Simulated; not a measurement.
# Au4Sn2F4, PBE: a self-consistent calculation at fixed positions

Program: an electronic-structure code (development build), plane waves with its own PAW datasets. The cell is a known structure type with other elements put in, then strained and with its atoms displaced. It was generated, and needn't be a real material.

## Input

Lengths are in Å, energies in eV and positions fractional. Keys for the starting density, mixing and convergence are left out.

```yaml
crystal:
  lattice:
    - [3.111599, -0.01113, -0.020813]
    - [1.575353, -5.426721, -0.045667]
    - [0.072143, -0.069571, -10.471143]
  atoms:
    - { symbol: Au, position: [0.218609, 0.552705, 0.750735] }
    - { symbol: Au, position: [0.775886, 0.462326, 0.247803] }
    - { symbol: Au, position: [0.003638, 0.001729, 0.999095] }
    - { symbol: Au, position: [0.986179, 0.006665, 0.499898] }
    - { symbol: Sn, position: [0.485091, 0.045371, 0.753205] }
    - { symbol: Sn, position: [0.515993, 0.963504, 0.251975] }
    - { symbol: F, position: [0.203736, 0.601779, 0.955137] }
    - { symbol: F, position: [0.814787, 0.396423, 0.456516] }
    - { symbol: F, position: [0.78267, 0.412367, 0.045351] }
    - { symbol: F, position: [0.19722, 0.586808, 0.543933] }
kpoints:
  mp_grid: { grid: [6, 4, 2], shift: [0.5, 0.0, 0.0] }
magnetization:
  spin_polarized: false
scf:
  occupations: { method: fermi_dirac }
  lower_state_search: "off"
hamiltonian:
  pseudopotentials: { kind: paw }
  xc: pbe
basis:
  ecutwfc: 420
```

## Result

- Free energy: -67870.8681 eV per cell, -6787.0868 eV per atom (its zero depends on the PAW datasets)
- Energy extrapolated to zero smearing: -67870.7951 eV per cell
- Valence electrons: 132
- k-points at the start of the run: 24
- Spin: not polarised

Electrons near each atom are the smooth valence density's integral over a sphere (radii in Å: Au 1.40, Sn 1.40, F 0.96). The spheres may overlap, only waves up to 11 Å⁻¹ are summed, and the values aren't ionic charges.

| Atom | Electrons |
|---|---|
| Au 1 | 17.72 |
| Au 2 | 17.72 |
| Au 3 | 17.68 |
| Au 4 | 17.68 |
| Sn 5 | 12.16 |
| Sn 6 | 12.16 |
| F 7 | 6.61 |
| F 8 | 6.62 |
| F 9 | 6.61 |
| F 10 | 6.60 |

Long-wave Fourier components of the smooth valence density, as its integral over the cell times exp(-iG·r), in electrons:

| h k l | d, Å | Re | Im |
|---|---|---|---|
| 0 0 1 | 10.470 | 0.40 | 0.09 |
| 0 1 0 | 5.421 | 1.88 | -0.09 |
| 0 0 2 | 5.235 | -0.51 | 0.57 |
| 0 1 1 | 4.840 | -7.20 | 1.66 |
| 0 1 -1 | 4.788 | 6.83 | 1.01 |
| 0 1 2 | 3.790 | 18.5 | -0.10 |
| 0 1 -2 | 3.741 | 18.7 | -2.95 |
| 0 0 3 | 3.490 | -1.16 | 0.21 |
| 1 1 0 | 2.996 | 15.9 | 0.58 |
| 1 0 0 | 2.985 | 17.8 | 0.84 |
| 0 1 3 | 2.952 | -6.01 | 1.20 |
| 0 1 -3 | 2.917 | 7.20 | 1.25 |
| 1 1 1 | 2.893 | -29.3 | -0.22 |
| 1 0 1 | 2.878 | 27.9 | -0.45 |

This state isn't known to be the ground state.
